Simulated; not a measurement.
# Mn4C4O12, PBE +U: a self-consistent calculation at fixed positions

Program: an electronic-structure code (development build), plane waves with its own PAW datasets. The cell matches entry 9000097 of the Crystallography Open Database, at 1.049 times its volume per atom.

## Input

Lengths are in Å, energies in eV and positions fractional. Keys for the starting density, mixing and convergence are left out.

```yaml
crystal:
  lattice:
    - [2.42690163, -1.40117232, 10.61033203]
    - [-2.42690163, 1.40117232, 5.30516601]
    - [2.42690163, 4.20351697, 0.0]
  atoms:
    - { symbol: Mn, position: [0.0, 0.0, 0.0] }
    - { symbol: Mn, position: [0.5, 0.0, 0.5] }
    - { symbol: Mn, position: [0.0, 0.5, 0.5] }
    - { symbol: Mn, position: [0.5, 0.5, 0.0] }
    - { symbol: C, position: [0.25, 0.25, 0.0] }
    - { symbol: C, position: [0.75, 0.25, 0.5] }
    - { symbol: C, position: [0.25, 0.75, 0.5] }
    - { symbol: C, position: [0.75, 0.75, 0.0] }
    - { symbol: O, position: [0.3846, 0.9808, 0.1346] }
    - { symbol: O, position: [0.8846, 0.9808, 0.6346] }
    - { symbol: O, position: [0.1154, 0.5192, 0.1346] }
    - { symbol: O, position: [0.6154, 0.5192, 0.6346] }
    - { symbol: O, position: [0.25, 0.25, 0.7308] }
    - { symbol: O, position: [0.75, 0.25, 0.2308] }
    - { symbol: O, position: [0.1154, 0.0192, 0.3654] }
    - { symbol: O, position: [0.6154, 0.0192, 0.8654] }
    - { symbol: O, position: [0.3846, 0.4808, 0.3654] }
    - { symbol: O, position: [0.8846, 0.4808, 0.8654] }
    - { symbol: O, position: [0.25, 0.75, 0.7692] }
    - { symbol: O, position: [0.75, 0.75, 0.2692] }
kpoints:
  mp_grid: { grid: [3, 5, 4], shift: [0.5, 0.0, 0.0] }
magnetization:
  spin_polarized: true
scf:
  occupations: { method: fermi_dirac, width: 0.0101 }
hamiltonian:
  pseudopotentials: { kind: paw }
  xc: pbe
  hubbard:
    projectors: all-electron-ortho-atomic
    sites: [{ species: Mn, l: d, u_eff: 3.99 }]
basis:
  ecutwfc: 420
```

## Result

- Free energy: -23405.0449 eV per cell, -1170.2522 eV per atom (its zero depends on the PAW datasets)
- Energy extrapolated to zero smearing: -23405.0449 eV per cell
- Valence electrons: 148
- k-points at the start of the run: 31 (the crystal's symmetry wasn't imposed)
- Spin: collinear
- Total spin moment of the cell: about 0.0 μB

Electrons near each atom are the smooth valence density's integral over a sphere (radii in Å: Mn 1.40, C 1.06, O 0.95). The spheres may overlap, only waves up to 11 Å⁻¹ are summed, and the values aren't ionic charges. The spin moments are the program's own, from other spheres that don't overlap.

| Atom | Electrons | Spin moment, μB |
|---|---|---|
| Mn 1 | 13.89 | -4.32 |
| Mn 2 | 13.89 | -4.32 |
| Mn 3 | 13.89 | 4.32 |
| Mn 4 | 13.89 | 4.32 |
| C 5 | 5.72 | 0.00 |
| C 6 | 5.72 | 0.00 |
| C 7 | 5.72 | 0.00 |
| C 8 | 5.72 | 0.00 |
| O 9 | 5.94 | 0.00 |
| O 10 | 5.94 | 0.00 |
| O 11 | 5.94 | 0.00 |
| O 12 | 5.94 | 0.00 |
| O 13 | 5.94 | 0.00 |
| O 14 | 5.94 | 0.00 |
| O 15 | 5.94 | 0.00 |
| O 16 | 5.94 | 0.00 |
| O 17 | 5.94 | 0.00 |
| O 18 | 5.94 | 0.00 |
| O 19 | 5.94 | 0.00 |
| O 20 | 5.94 | 0.00 |

Long-wave Fourier components of the smooth valence density, as its integral over the cell times exp(-iG·r), in electrons:

| h k l | d, Å | Re | Im |
|---|---|---|---|
| 1 1 1 | 3.717 | 20.8 | 0.00 |
| 2 0 0 | 3.717 | 20.8 | 0.00 |
| 1 1 -1 | 3.717 | 20.8 | 0.00 |
| 3 1 -1 | 2.890 | 61.1 | 0.00 |
| 3 1 1 | 2.890 | 61.1 | 0.00 |
| 2 2 0 | 2.890 | 61.1 | 0.00 |
| 4 2 0 | 2.653 | -18.1 | 0.00 |
| 0 0 2 | 2.427 | 23.5 | 0.00 |
| 1 -1 -1 | 2.427 | 23.5 | 0.00 |
| 1 -1 1 | 2.427 | 23.5 | 0.00 |
| 2 1 -2 | 2.207 | -30.6 | 0.00 |
| 2 1 2 | 2.207 | 30.6 | 0.00 |
| 3 0 -1 | 2.207 | 30.6 | 0.00 |
| 1 2 1 | 2.207 | -30.6 | 0.00 |

This state isn't known to be the ground state.
